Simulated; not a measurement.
# Nb2Br4Se3S, PBE: a self-consistent calculation at fixed positions

Program: an electronic-structure code (development build), plane waves with its own PAW datasets. The cell is a crystal's, with a point defect. It was generated, and needn't be a real material.

## Input

Lengths are in Å, energies in eV and positions fractional. Keys for the starting density, mixing and convergence are left out.

```yaml
crystal:
  lattice:
    - [6.685841, 0.000945, 0.00141]
    - [3.342092, -5.864815, 0.001946]
    - [2.640719, 0.001771, -6.600955]
  atoms:
    - { symbol: Nb, position: [0.124104, 0.735627, 0.000623] }
    - { symbol: Nb, position: [0.857868, 0.261824, 0.013174] }
    - { symbol: Br, position: [0.974801, 0.587647, 0.775653] }
    - { symbol: Br, position: [0.433731, 0.57055, 0.236539] }
    - { symbol: Br, position: [0.999233, 0.432881, 0.235182] }
    - { symbol: Br, position: [0.567463, 0.416543, 0.765345] }
    - { symbol: Se, position: [0.860733, 0.998881, 0.332497] }
    - { symbol: Se, position: [0.148921, 0.992424, 0.674723] }
    - { symbol: S, position: [0.649934, 0.00258, 0.128811] }
    - { symbol: Se, position: [0.340993, 0.017596, 0.871363] }
kpoints:
  mp_grid: { grid: [4, 3, 3], shift: [0.0, 0.5, 0.5] }
magnetization:
  spin_polarized: false
scf:
  occupations: { method: fermi_dirac }
  lower_state_search: "off"
hamiltonian:
  pseudopotentials: { kind: paw }
  xc: pbe
basis:
  ecutwfc: 420
```

## Result

- Free energy: -37553.9700 eV per cell, -3755.3970 eV per atom (its zero depends on the PAW datasets)
- Energy extrapolated to zero smearing: -37553.9458 eV per cell
- Valence electrons: 108
- k-points at the start of the run: 19
- Spin: not polarised

Electrons near each atom are the smooth valence density's integral over a sphere (radii in Å: Nb 1.40, Br 1.40, Se 1.40, S 1.32). The spheres may overlap, only waves up to 11 Å⁻¹ are summed, and the values aren't ionic charges.

| Atom | Electrons |
|---|---|
| Nb 1 | 11.23 |
| Nb 2 | 11.26 |
| Br 3 | 6.11 |
| Br 4 | 6.11 |
| Br 5 | 6.11 |
| Br 6 | 6.09 |
| Se 7 | 14.98 |
| Se 8 | 15.06 |
| S 9 | 5.23 |
| Se 10 | 15.04 |

Long-wave Fourier components of the smooth valence density, as its integral over the cell times exp(-iG·r), in electrons:

| h k l | d, Å | Re | Im |
|---|---|---|---|
| 0 0 1 | 6.601 | 24.3 | 6.18 |
| 0 1 0 | 5.865 | 25.9 | -0.65 |
| 1 0 0 | 5.487 | 21.6 | -6.84 |
| 1 1 0 | 5.487 | 21.2 | -5.98 |
| 1 0 1 | 5.128 | 24.6 | -9.24 |
| 1 1 1 | 5.126 | 21.3 | -9.11 |
| 0 1 -1 | 4.386 | -3.55 | -8.46 |
| 0 1 1 | 4.384 | -3.94 | 6.11 |
| 1 1 -1 | 3.669 | -24.2 | 0.43 |
| 1 0 -1 | 3.669 | -24.6 | -0.46 |
| 1 0 2 | 3.357 | -0.45 | -2.92 |
| 1 1 2 | 3.356 | -3.01 | -4.83 |
| 2 1 1 | 3.324 | 18.0 | 3.35 |
| 1 -1 0 | 3.309 | -6.02 | -10.2 |

This state isn't known to be the ground state.
